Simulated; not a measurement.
# Cm, PBE: a self-consistent calculation at fixed positions

Program: an electronic-structure code (development build), plane waves with its own PAW datasets. The system is an isolated atom, molecule or cluster in a periodic box.

## Input

Lengths are in Å, energies in eV and positions fractional. Keys for the starting density, mixing and convergence are left out.

```yaml
crystal:
  lattice:
    - [7.159733, 0.0, 0.0]
    - [0.0, 7.071543, 0.0]
    - [0.0, 0.0, 5.90871]
  atoms:
    - { symbol: Cm, position: [0.728759, 0.016356, 0.05543] }
kpoints:
  mp_grid: { grid: [1, 1, 1], shift: [0.0, 0.0, 0.0] }
magnetization:
  spin_polarized: false
scf:
  occupations: { method: fermi_dirac }
  lower_state_search: "off"
hamiltonian:
  pseudopotentials: { kind: paw }
  xc: pbe
basis:
  ecutwfc: 420
```

## Result

- Free energy: -16187.9867 eV per cell, -16187.9867 eV per atom (its zero depends on the PAW datasets)
- Energy extrapolated to zero smearing: -16187.5091 eV per cell
- Valence electrons: 18
- k-points at the start of the run: 1
- Spin: not polarised

Electrons near each atom are the smooth valence density's integral over a sphere (radii in Å: Cm 1.40). The spheres may overlap, only waves up to 11 Å⁻¹ are summed, and the values aren't ionic charges.

| Atom | Electrons |
|---|---|
| Cm 1 | 15.40 |

Long-wave Fourier components of the smooth valence density, as its integral over the cell times exp(-iG·r), in electrons:

| h k l | d, Å | Re | Im |
|---|---|---|---|
| 1 0 0 | 7.160 | -2.07 | 15.4 |
| 0 1 0 | 7.072 | 15.4 | -1.59 |
| 0 0 1 | 5.909 | 13.7 | -4.96 |
| 1 1 0 | 5.031 | -0.42 | 13.8 |
| 1 -1 0 | 5.031 | -3.24 | 13.4 |
| 1 0 1 | 4.557 | 2.79 | 12.8 |
| 1 0 -1 | 4.557 | -6.07 | 11.6 |
| 0 1 1 | 4.534 | 11.8 | -5.70 |
| 0 1 -1 | 4.534 | 12.7 | 3.18 |
| 1 1 1 | 3.831 | 3.71 | 11.3 |
| 1 1 -1 | 3.831 | -4.40 | 11.0 |
| 1 -1 1 | 3.831 | 1.33 | 11.8 |
| 1 -1 -1 | 3.831 | -6.56 | 9.91 |
| 2 0 0 | 3.580 | -11.0 | -3.02 |

This state isn't known to be the ground state.
